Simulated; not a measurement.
# As2EuMn2, a composed functional: a self-consistent calculation at fixed positions

Program: an electronic-structure code (development build), plane waves with its own PAW datasets. The cell is strained, with displaced atoms. It was generated, and needn't be a real material.

## Input

Lengths are in Å, energies in eV and positions fractional. Keys for the starting density, mixing and convergence are left out.

```yaml
crystal:
  lattice:
    - [2.139334, 3.497568, -0.04582]
    - [-2.153821, 3.505932, 0.03616]
    - [-0.138163, -0.0094, 6.764792]
  atoms:
    - { symbol: As, position: [0.314721, 0.313731, 0.243313], spin: 0.0 }
    - { symbol: As, position: [0.717344, 0.629114, 0.695807], spin: 0.0 }
    - { symbol: Eu, position: [0.018565, 0.908661, 0.964842], spin: 7.0 }
    - { symbol: Mn, position: [0.363456, 0.25824, 0.59622], spin: -4.5 }
    - { symbol: Mn, position: [0.686788, 0.636663, 0.38124], spin: 4.5 }
kpoints:
  mp_grid: { grid: [5, 5, 3], shift: [0.0, 0.5, 0.5] }
magnetization:
  spin_polarized: true
scf:
  occupations: { method: methfessel_paxton, width: 0.1241 }
  lower_state_search: "off"
hamiltonian:
  pseudopotentials: { kind: paw }
  xc:
    exchange: { pbe: { weight: 1.0, kappa: 0.812, mu: 0.2728 } }
    correlation: { lda: 1.0 }
basis:
  ecutwfc: 420
```

## Result

- Free energy: -26625.8758 eV per cell, -5325.1752 eV per atom (its zero depends on the PAW datasets)
- Energy extrapolated to zero smearing: -26625.8773 eV per cell
- Valence electrons: 77
- k-points at the start of the run: 38
- Spin: collinear
- Total spin moment of the cell: about 7.0 μB

Electrons near each atom are the smooth valence density's integral over a sphere (radii in Å: As 1.40, Eu 1.40, Mn 1.40). The spheres may overlap, only waves up to 11 Å⁻¹ are summed, and the values aren't ionic charges. The spin moments are the program's own, from other spheres that don't overlap.

| Atom | Electrons | Spin moment, μB |
|---|---|---|
| As 1 | 14.39 | -0.03 |
| As 2 | 14.70 | -0.01 |
| Eu 3 | 14.90 | 6.65 |
| Mn 4 | 14.51 | -3.10 |
| Mn 5 | 14.63 | 2.92 |

Long-wave Fourier components of the smooth valence density, as its integral over the cell times exp(-iG·r), in electrons:

| h k l | d, Å | Re | Im |
|---|---|---|---|
| 0 0 1 | 6.761 | -11.0 | 0.95 |
| 0 1 0 | 3.665 | -11.0 | 1.13 |
| 1 0 0 | 3.652 | -7.62 | 1.28 |
| 1 1 0 | 3.502 | -17.5 | 1.47 |
| 0 0 2 | 3.381 | -4.83 | -2.50 |
| 0 1 1 | 3.267 | 9.96 | 9.11 |
| 1 0 -1 | 3.261 | 27.6 | -8.98 |
| 0 1 -1 | 3.180 | 22.7 | 1.70 |
| 1 0 1 | 3.167 | 11.5 | -2.44 |
| 1 1 -1 | 3.113 | 16.4 | 6.06 |
| 1 1 1 | 3.106 | 24.2 | 10.8 |
| 0 1 2 | 2.526 | -0.31 | 6.03 |
| 1 0 -2 | 2.525 | 19.8 | -8.36 |
| 0 1 -2 | 2.446 | 27.2 | 2.82 |

This state isn't known to be the ground state.
